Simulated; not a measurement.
# Y4Zn3, r2SCAN: a self-consistent calculation at fixed positions

Program: an electronic-structure code (development build), plane waves with its own PAW datasets. The cell is a crystal's, with a point defect. It was generated, and needn't be a real material.

## Input

Lengths are in Å, energies in eV and positions fractional. Keys for the starting density, mixing and convergence are left out.

```yaml
crystal:
  lattice:
    - [3.507595, -0.01552, -3.574671]
    - [-0.015786, 7.152655, 0.015253]
    - [3.676728, -0.000266, 3.743804]
  atoms:
    - { symbol: "Y", position: [0.986279, 0.004298, 0.99889] }
    - { symbol: "Y", position: [0.030193, 0.518563, 0.006697] }
    - { symbol: "Y", position: [0.478373, 0.984007, 0.497296] }
    - { symbol: "Y", position: [0.501322, 0.50015, 0.506985] }
    - { symbol: Zn, position: [0.982976, 0.254962, 0.516749] }
    - { symbol: Zn, position: [0.531912, 0.262591, 0.99529] }
    - { symbol: Zn, position: [0.47314, 0.744055, 0.990706] }
kpoints:
  mp_grid: { grid: [4, 3, 4], shift: [0.0, 0.0, 0.5] }
magnetization:
  spin_polarized: false
scf:
  occupations: { method: fermi_dirac }
  lower_state_search: "off"
hamiltonian:
  pseudopotentials: { kind: paw }
  xc: r2scan
basis:
  ecutwfc: 500
```

## Result

- Free energy: -25417.3425 eV per cell, -3631.0489 eV per atom (its zero depends on the PAW datasets)
- Energy extrapolated to zero smearing: -25417.2315 eV per cell
- Valence electrons: 80
- k-points at the start of the run: 24
- Spin: not polarised

Electrons near each atom are the smooth valence density's integral over a sphere (radii in Å: Y 1.40, Zn 1.40). The spheres may overlap, only waves up to 11 Å⁻¹ are summed, and the values aren't ionic charges.

| Atom | Electrons |
|---|---|
| Y 1 | 8.78 |
| Y 2 | 8.80 |
| Y 3 | 8.75 |
| Y 4 | 8.80 |
| Zn 5 | 11.23 |
| Zn 6 | 11.21 |
| Zn 7 | 11.36 |

Long-wave Fourier components of the smooth valence density, as its integral over the cell times exp(-iG·r), in electrons:

| h k l | d, Å | Re | Im |
|---|---|---|---|
| 0 1 0 | 7.153 | -1.65 | -9.33 |
| 0 0 1 | 5.246 | 10.6 | 2.00 |
| 1 0 0 | 5.007 | -10.2 | -0.42 |
| 0 1 -1 | 4.231 | -1.56 | 9.97 |
| 0 1 1 | 4.230 | 0.04 | 9.63 |
| 1 -1 0 | 4.114 | -3.89 | 10.7 |
| 1 1 0 | 4.090 | 6.01 | -9.08 |
| 1 0 -1 | 3.656 | -2.57 | -0.35 |
| 1 0 1 | 3.589 | -3.06 | -0.77 |
| 0 2 0 | 3.576 | -3.29 | 0.80 |
| 1 -1 -1 | 3.261 | 0.09 | -7.75 |
| 1 1 -1 | 3.250 | 2.47 | 11.1 |
| 1 -1 1 | 3.214 | -2.23 | -6.92 |
| 1 1 1 | 3.202 | 4.89 | 12.6 |

This state isn't known to be the ground state.
